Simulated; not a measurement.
# Ni4Sc2, PBE: a self-consistent calculation at fixed positions

Program: an electronic-structure code (development build), plane waves with its own PAW datasets. The cell is a slab in vacuum. It was generated, and needn't be a real material.

## Input

Lengths are in Å, energies in eV and positions fractional. Keys for the starting density, mixing and convergence are left out.

```yaml
crystal:
  lattice:
    - [4.898028, 0.0, 0.0]
    - [2.445833, -4.081443, 0.0]
    - [0.0, 0.0, 16.140922]
  atoms:
    - { symbol: Ni, position: [0.69973, 0.680786, 0.045901] }
    - { symbol: Ni, position: [0.200541, 0.687181, 0.04242] }
    - { symbol: Ni, position: [0.692769, 0.191368, 0.040526] }
    - { symbol: Ni, position: [0.900235, 0.857947, 0.167055] }
    - { symbol: Sc, position: [0.216959, 0.200754, 0.136199] }
    - { symbol: Sc, position: [0.581291, 0.521169, 0.199726] }
kpoints:
  mp_grid: { grid: [4, 5, 1], shift: [0.0, 0.5, 0.0] }
magnetization:
  spin_polarized: false
scf:
  occupations: { method: fermi_dirac }
  lower_state_search: "off"
hamiltonian:
  pseudopotentials: { kind: paw }
  xc: pbe
basis:
  ecutwfc: 420
```

## Result

- Free energy: -27628.5695 eV per cell, -4604.7616 eV per atom (its zero depends on the PAW datasets)
- Energy extrapolated to zero smearing: -27628.4833 eV per cell
- Valence electrons: 94
- k-points at the start of the run: 11
- Spin: not polarised

Electrons near each atom are the smooth valence density's integral over a sphere (radii in Å: Ni 1.38, Sc 1.40). The spheres may overlap, only waves up to 11 Å⁻¹ are summed, and the values aren't ionic charges.

| Atom | Electrons |
|---|---|
| Ni 1 | 17.66 |
| Ni 2 | 17.64 |
| Ni 3 | 17.65 |
| Ni 4 | 17.65 |
| Sc 5 | 9.58 |
| Sc 6 | 9.48 |

Long-wave Fourier components of the smooth valence density, as the integral over the cell of the density times exp(-iG·r), in electrons:

| h k l | d, Å | Re | Im |
|---|---|---|---|
| 0 0 1 | 16.141 | 70.7 | -47.9 |
| 0 0 2 | 8.070 | 26.2 | -57.3 |
| 0 0 3 | 5.380 | 2.52 | -35.1 |
| 1 0 0 | 4.201 | 1.89 | 19.6 |
| 1 1 0 | 4.199 | 12.1 | 16.6 |
| 0 1 0 | 4.081 | -2.42 | 19.3 |
| 1 0 1 | 4.066 | 9.38 | 10.2 |
| 1 0 -1 | 4.066 | -9.76 | 18.6 |
| 1 1 1 | 4.063 | 17.7 | 8.79 |
| 1 1 -1 | 4.063 | 1.18 | 17.2 |
| 0 0 4 | 4.035 | 8.63 | -17.5 |
| 0 1 1 | 3.957 | 7.18 | 13.4 |
| 0 1 -1 | 3.957 | -12.4 | 15.3 |
| 1 0 2 | 3.727 | 4.12 | 0.22 |

This state isn't known to be the ground state. Spin polarisation was switched off, and a magnetic state may lie much lower.
